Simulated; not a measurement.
# Dy4In2Ge4, r2SCAN: a self-consistent calculation at fixed positions

Program: an electronic-structure code (development build), plane waves with its own PAW datasets. The cell is a known structure type with other elements put in, at an estimated volume. It was generated, and needn't be a real material.

## Input

Lengths are in Å, energies in eV and positions fractional. Keys for the starting density, mixing and convergence are left out.

```yaml
crystal:
  lattice:
    - [7.202883, 0.0, 0.0]
    - [0.0, 7.202883, 0.0]
    - [0.0, 0.0, 4.150927]
  atoms:
    - { symbol: Dy, position: [0.17858, 0.67858, 0.5] }
    - { symbol: Dy, position: [0.32142, 0.17858, 0.5] }
    - { symbol: Dy, position: [0.82142, 0.32142, 0.5] }
    - { symbol: Dy, position: [0.67858, 0.82142, 0.5] }
    - { symbol: In, position: [0.0, 0.0, 0.0] }
    - { symbol: In, position: [0.5, 0.5, 0.0] }
    - { symbol: Ge, position: [0.37909, 0.87909, 0.0] }
    - { symbol: Ge, position: [0.12091, 0.37909, 0.0] }
    - { symbol: Ge, position: [0.62091, 0.12091, 0.0] }
    - { symbol: Ge, position: [0.87909, 0.62091, 0.0] }
kpoints:
  mp_grid: { grid: [3, 3, 4], shift: [0.0, 0.0, 0.0] }
magnetization:
  spin_polarized: false
scf:
  occupations: { method: fermi_dirac }
hamiltonian:
  pseudopotentials: { kind: paw }
  xc: r2scan
basis:
  ecutwfc: 500
```

## Result

- Free energy: -70896.8246 eV per cell, -7089.6825 eV per atom (its zero depends on the PAW datasets)
- Energy extrapolated to zero smearing: -70896.2242 eV per cell
- Valence electrons: 162
- k-points at the start of the run: 19 (the crystal's symmetry wasn't imposed)
- Spin: not polarised

Electrons near each atom are the smooth valence density's integral over a sphere (radii in Å: Dy 1.40, In 1.40, Ge 1.40). The spheres may overlap, only waves up to 11 Å⁻¹ are summed, and the values aren't ionic charges.

| Atom | Electrons |
|---|---|
| Dy 1 | 17.92 |
| Dy 2 | 17.92 |
| Dy 3 | 17.92 |
| Dy 4 | 17.92 |
| In 5 | 11.46 |
| In 6 | 11.46 |
| Ge 7 | 13.21 |
| Ge 8 | 13.21 |
| Ge 9 | 13.21 |
| Ge 10 | 13.21 |

Long-wave Fourier components of the smooth valence density, as its integral over the cell times exp(-iG·r), in electrons:

| h k l | d, Å | Re | Im |
|---|---|---|---|
| 1 1 0 | 5.093 | -17.0 | 0.00 |
| 1 -1 0 | 5.093 | -17.0 | 0.00 |
| 0 0 1 | 4.151 | 3.23 | 0.00 |
| 0 2 0 | 3.601 | -15.7 | 0.00 |
| 2 0 0 | 3.601 | -15.7 | 0.00 |
| 1 2 0 | 3.221 | -9.28 | 0.00 |
| 1 -2 0 | 3.221 | 9.28 | 0.00 |
| 2 1 0 | 3.221 | 9.28 | 0.00 |
| 2 -1 0 | 3.221 | -9.28 | 0.00 |
| 1 1 1 | 3.218 | 4.78 | 0.00 |
| 1 1 -1 | 3.218 | 4.78 | 0.00 |
| 1 -1 1 | 3.218 | 4.78 | 0.00 |
| 1 -1 -1 | 3.218 | 4.78 | 0.00 |
| 0 2 1 | 2.720 | 44.8 | 0.00 |

This state isn't known to be the ground state.
